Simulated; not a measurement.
# Mg2Ge2N6, r2SCAN: a self-consistent calculation at fixed positions

Program: an electronic-structure code (development build), plane waves with its own PAW datasets. The cell is a slab in vacuum. It was generated, and needn't be a real material.

## Input

Lengths are in Å, energies in eV and positions fractional. Keys for the starting density, mixing and convergence are left out.

```yaml
crystal:
  lattice:
    - [4.998714, 0.0, 0.0]
    - [2.676569, -4.363172, 0.0]
    - [0.0, 0.0, 20.95040319]
  atoms:
    - { symbol: Mg, position: [0.351333, 0.33234, 0.40572012] }
    - { symbol: Mg, position: [0.314217, 0.344763, 0.59427989] }
    - { symbol: Ge, position: [0.981377, 0.981971, 0.49138883] }
    - { symbol: Ge, position: [0.661375, 0.66065, 0.50393569] }
    - { symbol: "N", position: [0.708397, 0.327983, 0.54662772] }
    - { symbol: "N", position: [0.329802, 0.970762, 0.55019579] }
    - { symbol: "N", position: [0.983016, 0.715556, 0.55070421] }
    - { symbol: "N", position: [0.982806, 0.328355, 0.44462031] }
    - { symbol: "N", position: [0.357586, 0.676138, 0.44225936] }
    - { symbol: "N", position: [0.722168, 0.965301, 0.4442702] }
kpoints:
  mp_grid: { grid: [4, 4, 1], shift: [0.5, 0.0, 0.0] }
magnetization:
  spin_polarized: false
scf:
  occupations: { method: gaussian, width: 0.0102 }
  lower_state_search: "off"
hamiltonian:
  pseudopotentials: { kind: paw }
  xc: r2scan
efield:
  axis: 3
  dipole_correction: true
basis:
  ecutwfc: 500
```

## Result

- Free energy: -14755.9350 eV per cell, -1475.5935 eV per atom (its zero depends on the PAW datasets)
- Energy extrapolated to zero smearing: -14755.9347 eV per cell
- Valence electrons: 78
- k-points at the start of the run: 8
- Spin: not polarised

Electrons near each atom are the smooth valence density's integral over a sphere (radii in Å: Mg 1.40, Ge 1.40, N 1.02). The spheres may overlap, only waves up to 11 Å⁻¹ are summed, and the values aren't ionic charges.

| Atom | Electrons |
|---|---|
| Mg 1 | 9.53 |
| Mg 2 | 9.21 |
| Ge 3 | 14.79 |
| Ge 4 | 14.23 |
| N 5 | 4.82 |
| N 6 | 4.73 |
| N 7 | 4.83 |
| N 8 | 4.66 |
| N 9 | 4.76 |
| N 10 | 4.98 |

Long-wave Fourier components of the smooth valence density, as its integral over the cell times exp(-iG·r), in electrons:

| h k l | d, Å | Re | Im |
|---|---|---|---|
| 0 0 1 | 20.950 | -72.4 | -1.05 |
| 0 0 2 | 10.475 | 57.3 | 1.83 |
| 0 0 3 | 6.984 | -37.2 | -2.15 |
| 0 0 4 | 5.238 | 17.7 | 1.94 |
| 1 1 0 | 4.413 | 0.92 | 4.68 |
| 0 1 0 | 4.363 | -1.69 | -0.53 |
| 1 1 1 | 4.318 | -1.32 | -3.76 |
| 1 1 -1 | 4.318 | -2.67 | -1.14 |
| 0 1 1 | 4.271 | 0.00 | -2.16 |
| 0 1 -1 | 4.271 | 0.84 | -0.81 |
| 1 0 0 | 4.261 | -0.77 | -0.70 |
| 0 0 5 | 4.190 | -3.30 | -1.32 |
| 1 0 1 | 4.175 | 0.18 | -1.13 |
| 1 0 -1 | 4.175 | -0.97 | -1.73 |

This state isn't known to be the ground state.
